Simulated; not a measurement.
# Lu2Si2Cu, a composed functional: a self-consistent calculation at fixed positions

Program: an electronic-structure code (development build), plane waves with its own PAW datasets. The cell is a known structure type with other elements put in, at an estimated volume. It was generated, and needn't be a real material.

## Input

Lengths are in Å, energies in eV and positions fractional. Keys for the starting density, mixing and convergence are left out.

```yaml
crystal:
  lattice:
    - [0.0, 0.0, 4.008344]
    - [4.215724, -2.836196, 2.004172]
    - [4.215724, 2.836196, -2.004172]
  atoms:
    - { symbol: Lu, position: [0.5, 0.71113, 0.71113], spin: 0.0 }
    - { symbol: Lu, position: [0.5, 0.28887, 0.28887], spin: 0.0 }
    - { symbol: Si, position: [0.7893, 0.7107, 0.2893], spin: 0.0 }
    - { symbol: Si, position: [0.2107, 0.2893, 0.7107], spin: 0.0 }
    - { symbol: Cu, position: [0.0, 0.0, 0.0], spin: 1.0 }
kpoints:
  mp_grid: { grid: [3, 2, 2], shift: [0, 0, 0] }
magnetization:
  spin_polarized: true
scf:
  occupations: { method: fermi_dirac }
hamiltonian:
  pseudopotentials: { kind: paw }
  xc:
    exchange: pbe
    correlation: pbe
    exx: { coeff: 0.429, omega: 0.11 }
basis:
  ecutwfc: 420
```

## Result

The hybrid ran on the mesh above. Its free energy and density were then corrected to a 6×4×4 mesh, by adding the change that a PBE run showed between the two meshes.

- Free energy: -37364.6257 eV per cell, -7472.9251 eV per atom (its zero depends on the PAW datasets)
- Valence electrons: 77
- k-points at the start of the run: 6
- Spin: collinear
- Total spin moment of the cell: about 0.1 μB

Electrons near each atom are the smooth valence density's integral over a sphere (radii in Å: Lu 1.40, Si 1.40, Cu 1.40). The spheres may overlap, only waves up to 11 Å⁻¹ are summed, and the values aren't ionic charges. The spin moments are the program's own, from other spheres that don't overlap.

| Atom | Electrons | Spin moment, μB |
|---|---|---|
| Lu 1 | 22.83 | 0.03 |
| Lu 2 | 22.83 | 0.03 |
| Si 3 | 3.52 | 0.00 |
| Si 4 | 3.52 | 0.00 |
| Cu 5 | 18.57 | 0.00 |

Long-wave Fourier components of the smooth valence density, as its integral over the cell times exp(-iG·r), in electrons:

| h k l | d, Å | Re | Im |
|---|---|---|---|
| 0 0 1 | 4.706 | 5.60 | 0.00 |
| 0 1 0 | 4.706 | 5.60 | 0.00 |
| 0 1 1 | 4.216 | -14.8 | 0.00 |
| 1 0 -1 | 3.620 | 21.5 | 0.00 |
| 1 1 0 | 3.620 | 21.5 | 0.00 |
| 1 0 0 | 3.273 | -20.1 | 0.00 |
| 1 1 -1 | 3.273 | -20.1 | 0.00 |
| 0 1 -1 | 2.836 | 45.6 | 0.00 |
| 1 0 -2 | 2.586 | 41.5 | 0.00 |
| 1 1 1 | 2.586 | 41.5 | 0.00 |
| 1 2 0 | 2.586 | 41.5 | 0.00 |
| 1 -1 -1 | 2.586 | 41.5 | 0.00 |
| 0 1 2 | 2.518 | 33.6 | 0.00 |
| 0 2 1 | 2.518 | 33.6 | 0.00 |

This state isn't known to be the ground state.
